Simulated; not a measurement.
# LiBiF6, PBE with spin-orbit coupling: a self-consistent calculation at fixed positions

Program: an electronic-structure code (development build), plane waves with its own PAW datasets. The cell matches entry 1527496 of the Crystallography Open Database, at 1.044 times its volume per atom.

## Input

Lengths are in Å, energies in eV and positions fractional. Keys for the starting density, mixing and convergence are left out.

```yaml
crystal:
  lattice:
    - [5.25514, 0.0, 0.0]
    - [-2.62757, 4.551087, 0.0]
    - [0.0, -3.034055, 4.730062]
  atoms:
    - { symbol: Li, position: [0.5, 0.0, 0.5] }
    - { symbol: Bi, position: [0.0, 0.0, 0.0] }
    - { symbol: F, position: [0.399, 0.214, 0.24] }
    - { symbol: F, position: [0.026, 0.425, 0.24] }
    - { symbol: F, position: [0.815, 0.841, 0.24] }
    - { symbol: F, position: [0.601, 0.786, 0.76] }
    - { symbol: F, position: [0.974, 0.575, 0.76] }
    - { symbol: F, position: [0.185, 0.159, 0.76] }
kpoints:
  mp_grid: { grid: [4, 5, 4], shift: [0.5, 0.0, 0.0] }
magnetization:
  noncollinear: true
  spin_orbit: true
scf:
  occupations: { method: fermi_dirac }
hamiltonian:
  pseudopotentials: { kind: paw_fr }
  xc: pbe
basis:
  ecutwfc: 420
```

## Result

- Free energy: -17491.9891 eV per cell, -2186.4986 eV per atom (its zero depends on the PAW datasets)
- Energy extrapolated to zero smearing: -17491.9891 eV per cell
- Valence electrons: 60
- k-points at the start of the run: 40
- Spin: spinor wavefunctions, with every site's spin moment under 0.01 μB

Electrons near each atom are the smooth valence density's integral over a sphere (radii in Å: Li 1.40, Bi 1.40, F 0.96). The spheres may overlap, only waves up to 11 Å⁻¹ are summed, and the values aren't ionic charges.

| Atom | Electrons |
|---|---|
| Li 1 | 2.27 |
| Bi 2 | 13.95 |
| F 3 | 6.74 |
| F 4 | 6.74 |
| F 5 | 6.74 |
| F 6 | 6.74 |
| F 7 | 6.74 |
| F 8 | 6.74 |

Long-wave Fourier components of the smooth valence density, as its integral over the cell times exp(-iG·r), in electrons:

| h k l | d, Å | Re | Im |
|---|---|---|---|
| 0 0 1 | 4.730 | 11.1 | 0.00 |
| 1 0 0 | 4.334 | 15.5 | 0.00 |
| 1 -1 0 | 4.334 | 15.5 | 0.00 |
| 0 1 -1 | 4.334 | 15.5 | 0.00 |
| 0 1 0 | 3.831 | 9.88 | 0.00 |
| 1 0 -1 | 3.831 | 9.88 | 0.00 |
| 1 -1 1 | 3.831 | 9.88 | 0.00 |
| 1 0 1 | 2.798 | 11.0 | 0.00 |
| 1 -1 -1 | 2.798 | 11.0 | 0.00 |
| 0 1 -2 | 2.798 | 11.0 | 0.00 |
| 1 1 -1 | 2.628 | -4.92 | 0.00 |
| 1 -2 1 | 2.628 | -4.92 | 0.00 |
| 2 -1 0 | 2.628 | -4.92 | 0.00 |
| 0 1 1 | 2.408 | -1.31 | 0.00 |

This state isn't known to be the ground state.
